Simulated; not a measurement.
# CsCl2O2H4, PBE with spin-orbit coupling: a self-consistent calculation at fixed positions

Program: an electronic-structure code (development build), plane waves with its own PAW datasets. The cell is a known structure type with other elements put in, at an estimated volume. It was generated, and needn't be a real material.

## Input

Lengths are in Å, energies in eV and positions fractional. Keys for the starting density, mixing and convergence are left out.

```yaml
crystal:
  lattice:
    - [4.069058, 4.72907, 0.0]
    - [4.069058, -4.72907, 0.0]
    - [0.572578, 0.0, -3.983306]
  atoms:
    - { symbol: Cs, position: [0.0, 0.0, 0.0] }
    - { symbol: Cl, position: [0.23866, 0.23866, 0.44156] }
    - { symbol: Cl, position: [0.76134, 0.76134, 0.55844] }
    - { symbol: O, position: [0.24273, 0.75727, 0.0] }
    - { symbol: O, position: [0.75727, 0.24273, 0.0] }
    - { symbol: H, position: [0.4224, 0.7704, 0.901] }
    - { symbol: H, position: [0.2296, 0.5776, 0.099] }
    - { symbol: H, position: [0.5776, 0.2296, 0.099] }
    - { symbol: H, position: [0.7704, 0.4224, 0.901] }
kpoints:
  mp_grid: { grid: [3, 3, 5], shift: [0.5, 0.5, 0.5] }
magnetization:
  noncollinear: true
  spin_orbit: true
scf:
  occupations: { method: fermi_dirac, width: 0.0178 }
hamiltonian:
  pseudopotentials: { kind: paw_fr }
  xc: pbe
total_charge: -1
basis:
  ecutwfc: 420
```

## Result

- Free energy: -9029.9090 eV per cell, -1003.3232 eV per atom (its zero depends on the PAW datasets)
- Energy extrapolated to zero smearing: -9029.9090 eV per cell
- Valence electrons: 40
- k-points at the start of the run: 16
- Spin: spinor wavefunctions, with every site's spin moment under 0.01 μB

Electrons near each atom are the smooth valence density's integral over a sphere (radii in Å: Cs 1.40, Cl 1.28, O 0.95, H 0.66). The spheres may overlap, only waves up to 11 Å⁻¹ are summed, and the values aren't ionic charges.

| Atom | Electrons |
|---|---|
| Cs 1 | 7.07 |
| Cl 2 | 6.32 |
| Cl 3 | 6.32 |
| O 4 | 5.77 |
| O 5 | 5.77 |
| H 6 | 0.71 |
| H 7 | 0.71 |
| H 8 | 0.71 |
| H 9 | 0.71 |

Long-wave Fourier components of the smooth valence density, as its integral over the cell times exp(-iG·r), in electrons:

| h k l | d, Å | Re | Im |
|---|---|---|---|
| 0 1 0 | 6.133 | 6.94 | 0.00 |
| 1 0 0 | 6.133 | 6.94 | 0.00 |
| 1 -1 0 | 4.729 | 4.21 | 0.00 |
| 1 1 0 | 4.028 | 6.48 | 0.00 |
| 0 0 1 | 3.983 | 7.92 | 0.00 |
| 0 1 1 | 3.519 | -0.24 | 0.00 |
| 1 0 1 | 3.519 | -0.24 | 0.00 |
| 0 1 -1 | 3.187 | 5.83 | 0.00 |
| 1 0 -1 | 3.187 | 5.83 | 0.00 |
| 0 2 0 | 3.066 | -13.7 | 0.00 |
| 2 0 0 | 3.066 | -13.7 | 0.00 |
| 1 1 1 | 3.058 | 20.2 | 0.00 |
| 1 -1 1 | 3.047 | -13.6 | 0.00 |
| 1 -1 -1 | 3.047 | -13.6 | 0.00 |

This state isn't known to be the ground state.
